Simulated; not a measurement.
# Na4HgP2, PBE: a self-consistent calculation at fixed positions

Program: an electronic-structure code (development build), plane waves with its own PAW datasets. The cell matches entry 7222946 of the Crystallography Open Database, at 0.985 times its volume per atom.

## Input

Lengths are in Å, energies in eV and positions fractional. Keys for the starting density, mixing and convergence are left out.

```yaml
crystal:
  lattice:
    - [4.983506, 0.0, 0.0]
    - [-2.491753, 4.315848, 0.0]
    - [0.0, -2.877229, 8.440844]
  atoms:
    - { symbol: Na, position: [0.2075, 0.415, 0.6225] }
    - { symbol: Na, position: [0.7925, 0.585, 0.3775] }
    - { symbol: Hg, position: [0.0, 0.0, 0.0] }
    - { symbol: P, position: [0.0933, 0.1866, 0.2799] }
    - { symbol: P, position: [0.9067, 0.8134, 0.7201] }
    - { symbol: Na, position: [0.4019, 0.8038, 0.2057] }
    - { symbol: Na, position: [0.5981, 0.1962, 0.7943] }
kpoints:
  mp_grid: { grid: [4, 5, 2], shift: [0.5, 0.0, 0.0] }
magnetization:
  spin_polarized: false
scf:
  occupations: { method: fermi_dirac }
  lower_state_search: "off"
hamiltonian:
  pseudopotentials: { kind: paw }
  xc: pbe
basis:
  ecutwfc: 420
```

## Result

- Free energy: -21273.0860 eV per cell, -3039.0123 eV per atom (its zero depends on the PAW datasets)
- Energy extrapolated to zero smearing: -21273.0855 eV per cell
- Valence electrons: 66
- k-points at the start of the run: 20
- Spin: not polarised

Electrons near each atom are the smooth valence density's integral over a sphere (radii in Å: Na 1.40, Hg 1.40, P 1.39). The spheres may overlap, only waves up to 11 Å⁻¹ are summed, and the values aren't ionic charges.

| Atom | Electrons |
|---|---|
| Na 1 | 8.28 |
| Na 2 | 8.28 |
| Hg 3 | 18.77 |
| P 4 | 4.50 |
| P 5 | 4.50 |
| Na 6 | 8.28 |
| Na 7 | 8.28 |

Long-wave Fourier components of the smooth valence density, as its integral over the cell times exp(-iG·r), in electrons:

| h k l | d, Å | Re | Im |
|---|---|---|---|
| 0 0 1 | 8.441 | 9.42 | 0.00 |
| 0 1 -1 | 4.255 | 12.7 | 0.00 |
| 1 0 0 | 4.255 | 12.7 | 0.00 |
| 1 -1 0 | 4.255 | 12.7 | 0.00 |
| 0 0 2 | 4.220 | -2.88 | 0.00 |
| 0 1 0 | 4.085 | 9.80 | 0.00 |
| 1 0 -1 | 4.085 | 9.80 | 0.00 |
| 1 -1 1 | 4.085 | 9.80 | 0.00 |
| 0 1 -2 | 3.566 | 6.39 | 0.00 |
| 1 0 1 | 3.566 | 6.39 | 0.00 |
| 1 -1 -1 | 3.566 | 6.39 | 0.00 |
| 0 1 1 | 3.285 | 36.2 | 0.00 |
| 1 0 -2 | 3.285 | 36.3 | 0.00 |
| 1 -1 2 | 3.285 | 36.3 | 0.00 |

This state isn't known to be the ground state.
